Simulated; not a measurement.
# Tl2Ga2Se4, PBE: a self-consistent calculation at fixed positions

Program: an electronic-structure code (development build), plane waves with its own PAW datasets. The cell is disordered. It was generated, and needn't be a real material.

## Input

Lengths are in Å, energies in eV and positions fractional. Keys for the starting density, mixing and convergence are left out.

```yaml
crystal:
  lattice:
    - [5.981175, -2.031369, 0.160751]
    - [0.663255, 5.832608, -1.153352]
    - [-0.197604, 0.737946, 6.252848]
  atoms:
    - { symbol: Tl, position: [0.119805, 0.203797, 0.337471] }
    - { symbol: Tl, position: [0.976059, 0.687984, 0.522544] }
    - { symbol: Ga, position: [0.611132, 0.210543, 0.227153] }
    - { symbol: Ga, position: [0.629082, 0.957355, 0.710478] }
    - { symbol: Se, position: [0.651153, 0.715318, 0.117998] }
    - { symbol: Se, position: [0.967923, 0.36865, 0.901574] }
    - { symbol: Se, position: [0.238032, 0.853804, 0.975621] }
    - { symbol: Se, position: [0.42678, 0.372156, 0.759695] }
kpoints:
  mp_grid: { grid: [3, 3, 3], shift: [0.0, 0.5, 0.5] }
magnetization:
  spin_polarized: false
scf:
  occupations: { method: fermi_dirac }
  lower_state_search: "off"
hamiltonian:
  pseudopotentials: { kind: paw }
  xc: pbe
basis:
  ecutwfc: 420
```

## Result

- Free energy: -52329.6860 eV per cell, -6541.2108 eV per atom (its zero depends on the PAW datasets)
- Energy extrapolated to zero smearing: -52329.5901 eV per cell
- Valence electrons: 116
- k-points at the start of the run: 14
- Spin: not polarised

Electrons near each atom are the smooth valence density's integral over a sphere (radii in Å: Tl 1.40, Ga 1.40, Se 1.40). The spheres may overlap, only waves up to 11 Å⁻¹ are summed, and the values aren't ionic charges.

| Atom | Electrons |
|---|---|
| Tl 1 | 11.19 |
| Tl 2 | 11.16 |
| Ga 3 | 11.56 |
| Ga 4 | 11.55 |
| Se 5 | 14.69 |
| Se 6 | 14.70 |
| Se 7 | 14.70 |
| Se 8 | 14.67 |

Long-wave Fourier components of the smooth valence density, as its integral over the cell times exp(-iG·r), in electrons:

| h k l | d, Å | Re | Im |
|---|---|---|---|
| 0 0 1 | 6.267 | 19.9 | 7.26 |
| 1 0 0 | 6.162 | -4.31 | 3.93 |
| 0 1 0 | 5.820 | -1.09 | -3.94 |
| 1 -1 0 | 4.782 | -3.72 | -1.67 |
| 1 0 -1 | 4.534 | -14.3 | 0.32 |
| 0 1 -1 | 4.474 | -2.33 | 11.9 |
| 1 0 1 | 4.266 | 0.37 | -4.75 |
| 0 1 1 | 4.082 | -1.57 | -1.09 |
| 1 -1 1 | 3.855 | -15.3 | -2.43 |
| 1 1 0 | 3.835 | -13.0 | -0.83 |
| 1 -1 -1 | 3.751 | -4.88 | 10.2 |
| 1 1 -1 | 3.425 | 21.0 | -20.3 |
| 1 1 1 | 3.136 | -5.42 | -25.0 |
| 0 0 2 | 3.134 | -9.17 | 1.49 |

This state isn't known to be the ground state.
